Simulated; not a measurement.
# Sr2Cu3S2O2, PBE: a self-consistent calculation at fixed positions

Program: an electronic-structure code (development build), plane waves with its own PAW datasets. The cell is a crystal's, with a point defect. It was generated, and needn't be a real material.

## Input

Lengths are in Å, energies in eV and positions fractional. Keys for the starting density, mixing and convergence are left out.

```yaml
crystal:
  lattice:
    - [0.001827, 4.026506, 0.002065]
    - [4.018513, 0.001827, 0.003826]
    - [2.001279, 2.009368, -9.316868]
  atoms:
    - { symbol: Sr, position: [0.572854, 0.562117, 0.825746] }
    - { symbol: Sr, position: [0.442382, 0.418383, 0.193294] }
    - { symbol: Cu, position: [0.013352, 0.006433, 0.999797] }
    - { symbol: S, position: [0.134737, 0.144704, 0.659993] }
    - { symbol: Cu, position: [0.815689, 0.816895, 0.347635] }
    - { symbol: S, position: [0.258176, 0.764285, 0.487661] }
    - { symbol: Cu, position: [0.768143, 0.25698, 0.497227] }
    - { symbol: O, position: [0.015023, 0.500146, 0.986243] }
    - { symbol: O, position: [0.496227, 0.030318, 0.974481] }
kpoints:
  mp_grid: { grid: [5, 5, 2], shift: [0.5, 0.0, 0.5] }
magnetization:
  spin_polarized: false
scf:
  occupations: { method: cold, width: 0.2403 }
  lower_state_search: "off"
hamiltonian:
  pseudopotentials: { kind: paw }
  xc: pbe
basis:
  ecutwfc: 420
```

## Result

- Free energy: -29905.4858 eV per cell, -3322.8318 eV per atom (its zero depends on the PAW datasets)
- Energy extrapolated to zero smearing: -29905.4855 eV per cell
- Valence electrons: 101
- k-points at the start of the run: 25
- Spin: not polarised

Electrons near each atom are the smooth valence density's integral over a sphere (radii in Å: Sr 1.40, Cu 1.40, S 1.32, O 0.95). The spheres may overlap, only waves up to 11 Å⁻¹ are summed, and the values aren't ionic charges.

| Atom | Electrons |
|---|---|
| Sr 1 | 8.19 |
| Sr 2 | 8.02 |
| Cu 3 | 18.83 |
| S 4 | 5.31 |
| Cu 5 | 18.57 |
| S 6 | 5.21 |
| Cu 7 | 18.45 |
| O 8 | 5.63 |
| O 9 | 5.64 |

Long-wave Fourier components of the smooth valence density, as its integral over the cell times exp(-iG·r), in electrons:

| h k l | d, Å | Re | Im |
|---|---|---|---|
| 0 0 1 | 9.320 | -0.12 | -10.1 |
| 0 0 2 | 4.660 | 31.5 | 17.1 |
| 1 0 0 | 3.937 | 15.4 | 22.9 |
| 1 0 1 | 3.935 | 14.9 | -23.9 |
| 0 1 0 | 3.930 | 13.4 | -2.96 |
| 0 1 1 | 3.927 | 16.6 | 0.92 |
| 1 0 -1 | 3.381 | -4.74 | -17.1 |
| 1 0 2 | 3.377 | 1.92 | 9.20 |
| 0 1 -1 | 3.377 | -2.44 | 7.21 |
| 0 1 2 | 3.371 | -0.51 | -12.8 |
| 0 0 3 | 3.107 | 13.9 | -0.18 |
| 1 1 1 | 2.846 | 13.5 | 2.79 |
| 1 -1 0 | 2.843 | 14.2 | -0.93 |
| 1 0 -2 | 2.737 | 34.0 | 3.67 |

This state isn't known to be the ground state.
